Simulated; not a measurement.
# Sr2O3Cu, a composed functional: a self-consistent calculation at fixed positions

Program: an electronic-structure code (development build), plane waves with its own PAW datasets. The cell is a known structure type with other elements put in, at an estimated volume. It was generated, and needn't be a real material.

## Input

Lengths are in Å, energies in eV and positions fractional. Keys for the starting density, mixing and convergence are left out.

```yaml
crystal:
  lattice:
    - [2.482508, 2.543438, 0.0]
    - [2.482508, -2.543438, 0.0]
    - [1.57109, 0.0, -11.108576]
  atoms:
    - { symbol: Sr, position: [0.433, 0.433, 0.728], spin: 0.0 }
    - { symbol: Sr, position: [0.567, 0.567, 0.272], spin: 0.0 }
    - { symbol: O, position: [0.0, 0.0, 0.657], spin: 0.0 }
    - { symbol: O, position: [0.0, 0.0, 0.343], spin: 0.0 }
    - { symbol: Cu, position: [0.0, 0.0, 0.5], spin: 1.0 }
    - { symbol: O, position: [0.5, 0.5, 0.5], spin: 0.0 }
kpoints:
  mp_grid: { grid: [3, 3, 1], shift: [0, 0, 0] }
magnetization:
  spin_polarized: true
scf:
  occupations: { method: fermi_dirac, width: 0.1003 }
hamiltonian:
  pseudopotentials: { kind: paw }
  xc: { preset: r2scan0, exx: 0.077 }
basis:
  ecutwfc: 500
```

## Result

The hybrid ran on the mesh above. Its free energy and density were then corrected to a 5×5×2 mesh, by adding the change that an r2SCAN run showed between the two meshes.

- Free energy: -15447.6461 eV per cell, -2574.6077 eV per atom (its zero depends on the PAW datasets)
- Valence electrons: 57
- k-points at the start of the run: 4
- Spin: collinear
- Total spin moment of the cell: about 1.5 μB

Electrons near each atom are the smooth valence density's integral over a sphere (radii in Å: Sr 1.40, O 0.95, Cu 1.40). The spheres may overlap, only waves up to 11 Å⁻¹ are summed, and the values aren't ionic charges. The spin moments are the program's own, from other spheres that don't overlap.

| Atom | Electrons | Spin moment, μB |
|---|---|---|
| Sr 1 | 8.07 | 0.00 |
| Sr 2 | 8.07 | 0.00 |
| O 3 | 5.73 | 0.04 |
| O 4 | 5.73 | 0.04 |
| Cu 5 | 19.16 | 0.67 |
| O 6 | 5.47 | 0.62 |

Long-wave Fourier components of the smooth valence density, as its integral over the cell times exp(-iG·r), in electrons:

| h k l | d, Å | Re | Im |
|---|---|---|---|
| 0 0 1 | 11.109 | -33.7 | 0.00 |
| 0 0 2 | 5.554 | 3.98 | 0.00 |
| 0 0 3 | 3.703 | -5.55 | 0.00 |
| 0 1 0 | 3.535 | 10.4 | 0.00 |
| 1 0 0 | 3.535 | 10.4 | 0.00 |
| 0 1 1 | 3.471 | -10.1 | 0.00 |
| 1 0 1 | 3.471 | -10.1 | 0.00 |
| 0 1 -1 | 3.275 | -18.3 | 0.00 |
| 1 0 -1 | 3.275 | -18.3 | 0.00 |
| 0 1 2 | 3.128 | 13.7 | 0.00 |
| 1 0 2 | 3.128 | 13.7 | 0.00 |
| 0 1 -2 | 2.855 | 14.9 | 0.00 |
| 1 0 -2 | 2.855 | 14.9 | 0.00 |
| 0 0 4 | 2.777 | 19.7 | 0.00 |

This state isn't known to be the ground state.
